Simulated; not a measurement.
# Sm8Tl4, PBE: a self-consistent calculation at fixed positions

Program: an electronic-structure code (development build), plane waves with its own PAW datasets. The cell matches entry 1527291 of the Crystallography Open Database, at 0.993 times its volume per atom.

## Input

Lengths are in Å, energies in eV and positions fractional. Keys for the starting density, mixing and convergence are left out.

```yaml
crystal:
  lattice:
    - [10.87378952, 0.0, 0.0]
    - [-2.71844738, 4.70849053, 0.0]
    - [0.0, 0.0, 6.77367256]
  atoms:
    - { symbol: Sm, position: [0.16665, 0.6667, 0.75] }
    - { symbol: Sm, position: [0.66665, 0.6667, 0.75] }
    - { symbol: Sm, position: [0.3333, 0.3333, 0.25] }
    - { symbol: Sm, position: [0.8333, 0.3333, 0.25] }
    - { symbol: Tl, position: [0.16665, 0.6667, 0.25] }
    - { symbol: Tl, position: [0.66665, 0.6667, 0.25] }
    - { symbol: Tl, position: [0.3333, 0.3333, 0.75] }
    - { symbol: Tl, position: [0.8333, 0.3333, 0.75] }
    - { symbol: Sm, position: [0.0, 0.0, 0.0] }
    - { symbol: Sm, position: [0.5, 0.0, 0.0] }
    - { symbol: Sm, position: [0.0, 0.0, 0.5] }
    - { symbol: Sm, position: [0.5, 0.0, 0.5] }
kpoints:
  mp_grid: { grid: [2, 4, 3], shift: [0.5, 0.0, 0.0] }
magnetization:
  spin_polarized: true
scf:
  occupations: { method: fermi_dirac }
hamiltonian:
  pseudopotentials: { kind: paw }
  xc: pbe
basis:
  ecutwfc: 420
```

## Result

- Free energy: -111736.8521 eV per cell, -9311.4043 eV per atom (its zero depends on the PAW datasets)
- Energy extrapolated to zero smearing: -111735.9204 eV per cell
- Valence electrons: 180
- k-points at the start of the run: 12 (the crystal's symmetry wasn't imposed)
- Spin: collinear
- Total spin moment of the cell: about 0.0 μB

Electrons near each atom are the smooth valence density's integral over a sphere (radii in Å: Sm 1.40, Tl 1.40). The spheres may overlap, only waves up to 11 Å⁻¹ are summed, and the values aren't ionic charges. The spin moments are the program's own, from other spheres that don't overlap.

| Atom | Electrons | Spin moment, μB |
|---|---|---|
| Sm 1 | 13.82 | -5.73 |
| Sm 2 | 13.82 | 5.73 |
| Sm 3 | 13.82 | 5.73 |
| Sm 4 | 13.82 | -5.73 |
| Tl 5 | 11.46 | 0.00 |
| Tl 6 | 11.46 | 0.00 |
| Tl 7 | 11.46 | 0.00 |
| Tl 8 | 11.46 | 0.00 |
| Sm 9 | 13.81 | -5.89 |
| Sm 10 | 13.81 | 5.89 |
| Sm 11 | 13.81 | -5.89 |
| Sm 12 | 13.81 | 5.89 |

Long-wave Fourier components of the smooth valence density, as its integral over the cell times exp(-iG·r), in electrons:

| h k l | d, Å | Re | Im |
|---|---|---|---|
| 0 1 0 | 4.708 | 4.27 | 0.00 |
| 2 0 0 | 4.708 | 4.22 | -0.01 |
| 2 -1 0 | 4.708 | 4.24 | -0.01 |
| 0 1 1 | 3.866 | -6.77 | 0.00 |
| 0 1 -1 | 3.866 | 6.77 | 0.00 |
| 2 0 1 | 3.866 | 6.79 | 0.00 |
| 2 0 -1 | 3.866 | -6.79 | 0.00 |
| 2 -1 1 | 3.866 | -6.77 | 0.00 |
| 2 -1 -1 | 3.866 | 6.77 | 0.00 |
| 0 0 2 | 3.387 | -31.5 | 0.00 |
| 0 1 2 | 2.749 | 60.3 | 0.00 |
| 0 1 -2 | 2.749 | 60.3 | 0.00 |
| 2 0 2 | 2.749 | 60.3 | 0.01 |
| 2 0 -2 | 2.749 | 60.3 | 0.01 |

This state isn't known to be the ground state. An open f shell has many self-consistent states, and a run often ends in a higher one.
